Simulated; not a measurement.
# Na5Co2O6, r2SCAN: a self-consistent calculation at fixed positions

Program: an electronic-structure code (development build), plane waves with its own PAW datasets. The cell is a crystal's, with a point defect. It was generated, and needn't be a real material.

## Input

Lengths are in Å, energies in eV and positions fractional. Keys for the starting density, mixing and convergence are left out.

```yaml
crystal:
  lattice:
    - [5.773773, -0.090967, 0.054089]
    - [0.399748, 5.971036, -0.024407]
    - [0.091167, 2.753974, 5.634661]
  atoms:
    - { symbol: Na, position: [0.441823, 0.253282, 0.758763] }
    - { symbol: Co, position: [0.363906, 0.197873, 0.304442] }
    - { symbol: Co, position: [0.642998, 0.814731, 0.689454] }
    - { symbol: Na, position: [0.860693, 0.23912, 0.018454] }
    - { symbol: Na, position: [0.14802, 0.774311, 0.970375] }
    - { symbol: O, position: [0.293367, 0.928444, 0.613107] }
    - { symbol: O, position: [0.702293, 0.075774, 0.381573] }
    - { symbol: O, position: [0.254302, 0.47036, 0.338] }
    - { symbol: O, position: [0.732339, 0.530011, 0.659444] }
    - { symbol: O, position: [0.248051, 0.091036, 0.10966] }
    - { symbol: O, position: [0.764123, 0.900554, 0.889818] }
    - { symbol: Na, position: [0.069251, 0.772554, 0.449323] }
    - { symbol: Na, position: [0.930924, 0.238154, 0.554125] }
kpoints:
  mp_grid: { grid: [3, 4, 3], shift: [0.5, 0.0, 0.0] }
magnetization:
  spin_polarized: false
scf:
  occupations: { method: fermi_dirac }
  lower_state_search: "off"
hamiltonian:
  pseudopotentials: { kind: paw }
  xc: r2scan
total_charge: 2
basis:
  ecutwfc: 500
```

## Result

- Free energy: -21124.4038 eV per cell, -1624.9541 eV per atom (its zero depends on the PAW datasets)
- Energy extrapolated to zero smearing: -21124.2635 eV per cell
- Valence electrons: 113
- k-points at the start of the run: 19
- Spin: not polarised

Electrons near each atom are the smooth valence density's integral over a sphere (radii in Å: Na 1.40, Co 1.39, O 0.95). The spheres may overlap, only waves up to 11 Å⁻¹ are summed, and the values aren't ionic charges.

| Atom | Electrons |
|---|---|
| Na 1 | 8.31 |
| Co 2 | 17.18 |
| Co 3 | 17.26 |
| Na 4 | 8.34 |
| Na 5 | 8.37 |
| O 6 | 5.52 |
| O 7 | 5.51 |
| O 8 | 5.49 |
| O 9 | 5.51 |
| O 10 | 5.54 |
| O 11 | 5.54 |
| Na 12 | 8.38 |
| Na 13 | 8.37 |

Long-wave Fourier components of the smooth valence density, as its integral over the cell times exp(-iG·r), in electrons:

| h k l | d, Å | Re | Im |
|---|---|---|---|
| 1 0 0 | 5.767 | -5.94 | -2.78 |
| 0 0 1 | 5.646 | -15.4 | 8.19 |
| 0 1 0 | 5.381 | 22.3 | -8.22 |
| 0 1 1 | 5.181 | -22.5 | -0.05 |
| 1 0 -1 | 4.049 | 31.5 | 5.09 |
| 1 1 0 | 4.034 | -13.4 | 7.28 |
| 1 0 1 | 4.021 | -21.2 | -6.63 |
| 1 1 1 | 3.935 | 23.3 | -2.39 |
| 1 -1 0 | 3.842 | 2.93 | -7.32 |
| 1 -1 -1 | 3.778 | 8.24 | -3.42 |
| 0 1 -1 | 3.252 | 22.1 | -1.25 |
| 0 1 2 | 3.120 | 6.81 | 7.01 |
| 0 2 1 | 2.985 | -22.9 | -6.50 |
| 2 0 0 | 2.884 | -18.7 | 4.47 |

This state isn't known to be the ground state.
